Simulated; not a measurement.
# InNSc3, PBE: a self-consistent calculation at fixed positions

Program: an electronic-structure code (development build), plane waves with its own PAW datasets. The cell is a slab in vacuum. It was generated, and needn't be a real material.

## Input

Lengths are in Å, energies in eV and positions fractional. Keys for the starting density, mixing and convergence are left out.

```yaml
crystal:
  lattice:
    - [4.400893, 0.0, 0.0]
    - [-0.030602, 4.404017, 0.0]
    - [0.0, 0.0, 18.2284065]
  atoms:
    - { symbol: In, position: [0.990822, 0.02087, 0.5587882] }
    - { symbol: "N", position: [0.50495, 0.494121, 0.4412118] }
    - { symbol: Sc, position: [0.469433, 0.016972, 0.44210609] }
    - { symbol: Sc, position: [0.458024, 0.486575, 0.55571381] }
    - { symbol: Sc, position: [0.986021, 0.500464, 0.44254648] }
kpoints:
  mp_grid: { grid: [4, 4, 1], shift: [0.5, 0.5, 0.0] }
magnetization:
  spin_polarized: false
scf:
  occupations: { method: fermi_dirac }
hamiltonian:
  pseudopotentials: { kind: paw }
  xc: pbe
basis:
  ecutwfc: 420
```

## Result

- Free energy: -12391.4230 eV per cell, -2478.2846 eV per atom (its zero depends on the PAW datasets)
- Energy extrapolated to zero smearing: -12391.3353 eV per cell
- Valence electrons: 51
- k-points at the start of the run: 8
- Spin: not polarised

Electrons near each atom are the smooth valence density's integral over a sphere (radii in Å: In 1.40, N 1.02, Sc 1.40). The spheres may overlap, only waves up to 11 Å⁻¹ are summed, and the values aren't ionic charges.

| Atom | Electrons |
|---|---|
| In 1 | 11.60 |
| N 2 | 4.92 |
| Sc 3 | 9.71 |
| Sc 4 | 9.65 |
| Sc 5 | 9.72 |

Long-wave Fourier components of the smooth valence density, as its integral over the cell times exp(-iG·r), in electrons:

| h k l | d, Å | Re | Im |
|---|---|---|---|
| 0 0 1 | 18.228 | -46.9 | -1.10 |
| 0 0 2 | 9.114 | 35.7 | 2.00 |
| 0 0 3 | 6.076 | -20.6 | -2.54 |
| 0 0 4 | 4.557 | 5.10 | 2.65 |
| 0 1 0 | 4.404 | -2.46 | -3.02 |
| 1 0 0 | 4.401 | -1.97 | -2.24 |
| 0 1 1 | 4.281 | 2.73 | 5.13 |
| 0 1 -1 | 4.281 | 2.06 | 0.44 |
| 1 0 1 | 4.278 | 2.18 | 4.53 |
| 1 0 -1 | 4.278 | 1.66 | -0.35 |
| 0 1 2 | 3.965 | -2.73 | -6.29 |
| 0 1 -2 | 3.965 | -1.54 | 2.00 |
| 1 0 2 | 3.963 | -2.21 | -5.97 |
| 1 0 -2 | 3.963 | -1.24 | 2.63 |

This state isn't known to be the ground state.
